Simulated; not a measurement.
# K2TiF6, a composed functional +U: a self-consistent calculation at fixed positions

Program: an electronic-structure code (development build), plane waves with its own PAW datasets. The cell is a slab in vacuum. It was generated, and needn't be a real material.

## Input

Lengths are in Å, energies in eV and positions fractional. Keys for the starting density, mixing and convergence are left out.

```yaml
crystal:
  lattice:
    - [4.403702, 0.0, 0.0]
    - [0.106305, -5.719613, 0.0]
    - [0.0, 0.0, 20.5040222]
  atoms:
    - { symbol: K, position: [0.742742, 0.751738, 0.58544719] }
    - { symbol: K, position: [0.302354, 0.775213, 0.42448939] }
    - { symbol: Ti, position: [0.000705, 0.265202, 0.50030532] }
    - { symbol: F, position: [0.205015, 0.472372, 0.54610605] }
    - { symbol: F, position: [0.217864, 0.234838, 0.41455281] }
    - { symbol: F, position: [0.186864, 0.999154, 0.54024363] }
    - { symbol: F, position: [0.776468, 0.232439, 0.57635434] }
    - { symbol: F, position: [0.737832, 0.015406, 0.45400119] }
    - { symbol: F, position: [0.805995, 0.492943, 0.46148621] }
kpoints:
  mp_grid: { grid: [4, 3, 1], shift: [0.0, 0.0, 0.0] }
magnetization:
  spin_polarized: true
scf:
  occupations: { method: cold, width: 0.0472 }
hamiltonian:
  pseudopotentials: { kind: paw }
  xc: { exchange: r2scan, correlation: pbe }
  hubbard:
    projectors: all-electron-ortho-atomic
    sites: [{ species: Ti, l: d, u: 5.76, j: 0.76 }]
efield:
  axis: 3
  dipole_correction: true
basis:
  ecutwfc: 500
```

## Result

- Free energy: -10456.5766 eV per cell, -1161.8418 eV per atom (its zero depends on the PAW datasets)
- Energy extrapolated to zero smearing: -10456.5766 eV per cell
- Valence electrons: 72
- k-points at the start of the run: 7
- Spin: collinear, with every site's spin moment under 0.01 μB

Electrons near each atom are the smooth valence density's integral over a sphere (radii in Å: K 1.40, Ti 1.40, F 0.96). The spheres may overlap, only waves up to 11 Å⁻¹ are summed, and the values aren't ionic charges.

| Atom | Electrons |
|---|---|
| K 1 | 7.82 |
| K 2 | 7.84 |
| Ti 3 | 12.41 |
| F 4 | 6.82 |
| F 5 | 6.74 |
| F 6 | 6.80 |
| F 7 | 6.79 |
| F 8 | 6.75 |
| F 9 | 6.83 |

Eigenvalues of the Hubbard occupation matrices (spin up; spin down):

- Ti 3 3d: 0.12 0.13 0.14 0.25 0.26; 0.12 0.13 0.14 0.25 0.26

Long-wave Fourier components of the smooth valence density, as its integral over the cell times exp(-iG·r), in electrons:

| h k l | d, Å | Re | Im |
|---|---|---|---|
| 0 0 1 | 20.504 | -66.4 | 0.17 |
| 0 0 2 | 10.252 | 51.2 | -0.26 |
| 0 0 3 | 6.835 | -30.6 | 0.23 |
| 0 1 0 | 5.720 | 1.94 | -10.8 |
| 0 1 1 | 5.509 | -2.28 | 9.72 |
| 0 1 -1 | 5.509 | -0.90 | 11.7 |
| 0 0 4 | 5.126 | 9.83 | -0.14 |
| 0 1 2 | 4.995 | 1.43 | -8.66 |
| 0 1 -2 | 4.995 | -0.14 | -12.0 |
| 1 0 0 | 4.403 | 14.6 | 0.69 |
| 0 1 3 | 4.386 | 0.60 | 7.72 |
| 0 1 -3 | 4.386 | 0.59 | 11.6 |
| 1 0 1 | 4.305 | -20.0 | 0.76 |
| 1 0 -1 | 4.305 | -8.56 | -2.02 |

This state isn't known to be the ground state.
